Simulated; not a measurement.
# Lu2P2O8, a composed functional: a self-consistent calculation at fixed positions

Program: an electronic-structure code (development build), plane waves with its own PAW datasets. The cell is a known structure type with other elements put in, at an estimated volume. It was generated, and needn't be a real material.

## Input

Lengths are in Å, energies in eV and positions fractional. Keys for the starting density, mixing and convergence are left out.

```yaml
crystal:
  lattice:
    - [-3.462285, 3.462285, 3.102554]
    - [3.462285, -3.462285, 3.102554]
    - [3.462285, 3.462285, -3.102554]
  atoms:
    - { symbol: Lu, position: [0.875, 0.125, 0.75] }
    - { symbol: Lu, position: [0.125, 0.875, 0.25] }
    - { symbol: P, position: [0.625, 0.375, 0.25] }
    - { symbol: P, position: [0.375, 0.625, 0.75] }
    - { symbol: O, position: [0.6322, 0.1989, 0.4333] }
    - { symbol: O, position: [0.1989, 0.2656, 0.5667] }
    - { symbol: O, position: [0.2656, 0.1989, 0.0667] }
    - { symbol: O, position: [0.1989, 0.6322, 0.9333] }
    - { symbol: O, position: [0.3678, 0.8011, 0.5667] }
    - { symbol: O, position: [0.8011, 0.3678, 0.0667] }
    - { symbol: O, position: [0.7344, 0.8011, 0.9333] }
    - { symbol: O, position: [0.8011, 0.7344, 0.4333] }
kpoints:
  mp_grid: { grid: [4, 4, 4], shift: [0.0, 0.0, 0.0] }
magnetization:
  spin_polarized: false
scf:
  occupations: { method: fermi_dirac }
  lower_state_search: "off"
hamiltonian:
  pseudopotentials: { kind: paw }
  xc: { exchange: r2scan, correlation: pbesol }
basis:
  ecutwfc: 500
```

## Result

- Free energy: -35609.3970 eV per cell, -2967.4497 eV per atom (its zero depends on the PAW datasets)
- Energy extrapolated to zero smearing: -35609.3970 eV per cell
- Valence electrons: 108
- k-points at the start of the run: 13
- Spin: not polarised

Electrons near each atom are the smooth valence density's integral over a sphere (radii in Å: Lu 1.40, P 1.39, O 0.95). The spheres may overlap, only waves up to 11 Å⁻¹ are summed, and the values aren't ionic charges.

| Atom | Electrons |
|---|---|
| Lu 1 | 22.92 |
| Lu 2 | 22.92 |
| P 3 | 7.24 |
| P 4 | 7.24 |
| O 5 | 5.83 |
| O 6 | 5.83 |
| O 7 | 5.83 |
| O 8 | 5.83 |
| O 9 | 5.83 |
| O 10 | 5.83 |
| O 11 | 5.83 |
| O 12 | 5.83 |

Long-wave Fourier components of the smooth valence density, as its integral over the cell times exp(-iG·r), in electrons:

| h k l | d, Å | Re | Im |
|---|---|---|---|
| 0 1 0 | 4.621 | 23.7 | 0.00 |
| 0 1 -1 | 4.621 | -23.7 | 0.00 |
| 1 0 0 | 4.621 | 23.7 | 0.00 |
| 1 0 -1 | 4.621 | 23.7 | 0.00 |
| 1 -1 -1 | 3.462 | 47.1 | 0.00 |
| 1 -1 1 | 3.462 | -47.1 | 0.00 |
| 0 1 1 | 2.771 | 11.3 | 0.00 |
| 0 1 -2 | 2.771 | -11.3 | 0.00 |
| 1 0 1 | 2.771 | -11.3 | 0.00 |
| 1 0 -2 | 2.771 | -11.3 | 0.00 |
| 1 -2 0 | 2.771 | -11.3 | 0.00 |
| 1 -2 1 | 2.771 | -11.3 | 0.00 |
| 2 -1 0 | 2.771 | -11.3 | 0.00 |
| 2 -1 -1 | 2.771 | 11.3 | 0.00 |

This state isn't known to be the ground state.
